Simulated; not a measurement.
# Be12Sn4, r2SCAN: a self-consistent calculation at fixed positions

Program: an electronic-structure code (development build), plane waves with its own PAW datasets. The cell is a slab in vacuum. It was generated, and needn't be a real material.

## Input

Lengths are in Å, energies in eV and positions fractional. Keys for the starting density, mixing and convergence are left out.

```yaml
crystal:
  lattice:
    - [4.522539, 0.0, 0.0]
    - [0.066854, 4.569679, 0.0]
    - [0.0, 0.0, 25.11049815]
  atoms:
    - { symbol: Be, position: [0.250836, 0.984399, 0.3407312] }
    - { symbol: Be, position: [0.233443, 0.994238, 0.5276407] }
    - { symbol: Be, position: [0.500259, 0.769974, 0.43290128] }
    - { symbol: Be, position: [0.469939, 0.757998, 0.61819239] }
    - { symbol: Be, position: [0.742912, 0.00501, 0.3399853] }
    - { symbol: Be, position: [0.735532, 0.992901, 0.52609594] }
    - { symbol: Be, position: [0.492208, 0.24392, 0.43437999] }
    - { symbol: Be, position: [0.477885, 0.268179, 0.62006332] }
    - { symbol: Be, position: [0.984879, 0.50786, 0.38793095] }
    - { symbol: Be, position: [0.979358, 0.50221, 0.56975063] }
    - { symbol: Be, position: [0.976488, 0.508416, 0.47885214] }
    - { symbol: Be, position: [0.969399, 0.519167, 0.66149616] }
    - { symbol: Sn, position: [0.981567, 0.999986, 0.43524974] }
    - { symbol: Sn, position: [0.974028, 0.998202, 0.6178222] }
    - { symbol: Sn, position: [0.50061, 0.511001, 0.33850384] }
    - { symbol: Sn, position: [0.488304, 0.499929, 0.52529844] }
kpoints:
  mp_grid: { grid: [4, 4, 1], shift: [0.0, 0.5, 0.0] }
magnetization:
  spin_polarized: false
scf:
  occupations: { method: gaussian, width: 0.2771 }
  lower_state_search: "off"
hamiltonian:
  pseudopotentials: { kind: paw }
  xc: r2scan
efield:
  axis: 3
  dipole_correction: true
  amplitude: -0.116
basis:
  ecutwfc: 500
```

## Result

- Free energy: -25262.3770 eV per cell, -1578.8986 eV per atom (its zero depends on the PAW datasets)
- Energy extrapolated to zero smearing: -25262.2807 eV per cell
- Valence electrons: 80
- k-points at the start of the run: 8
- Spin: not polarised

Electrons near each atom are the smooth valence density's integral over a sphere (radii in Å: Be 1.31, Sn 1.40). The spheres may overlap, only waves up to 11 Å⁻¹ are summed, and the values aren't ionic charges.

| Atom | Electrons |
|---|---|
| Be 1 | 1.74 |
| Be 2 | 1.95 |
| Be 3 | 1.95 |
| Be 4 | 1.80 |
| Be 5 | 1.75 |
| Be 6 | 1.99 |
| Be 7 | 1.91 |
| Be 8 | 1.75 |
| Be 9 | 1.80 |
| Be 10 | 1.95 |
| Be 11 | 1.98 |
| Be 12 | 1.51 |
| Sn 13 | 12.68 |
| Sn 14 | 12.57 |
| Sn 15 | 12.44 |
| Sn 16 | 12.65 |

Long-wave Fourier components of the smooth valence density, as its integral over the cell times exp(-iG·r), in electrons:

| h k l | d, Å | Re | Im |
|---|---|---|---|
| 0 0 1 | 25.110 | -62.7 | -6.29 |
| 0 0 2 | 12.555 | 24.4 | 4.66 |
| 0 0 3 | 8.370 | 6.75 | 3.10 |
| 0 0 4 | 6.278 | -14.3 | -7.55 |
| 0 0 5 | 5.022 | 4.11 | 2.76 |
| 0 1 0 | 4.570 | 0.15 | 1.34 |
| 1 0 0 | 4.522 | -0.28 | 2.46 |
| 0 1 1 | 4.496 | -0.95 | 7.36 |
| 0 1 -1 | 4.496 | -2.01 | -9.01 |
| 1 0 1 | 4.450 | -1.63 | 8.26 |
| 1 0 -1 | 4.450 | -0.80 | -11.9 |
| 0 1 2 | 4.294 | 2.10 | -7.26 |
| 0 1 -2 | 4.294 | 3.13 | 6.79 |
| 1 0 2 | 4.255 | 3.03 | -8.32 |

This state isn't known to be the ground state.
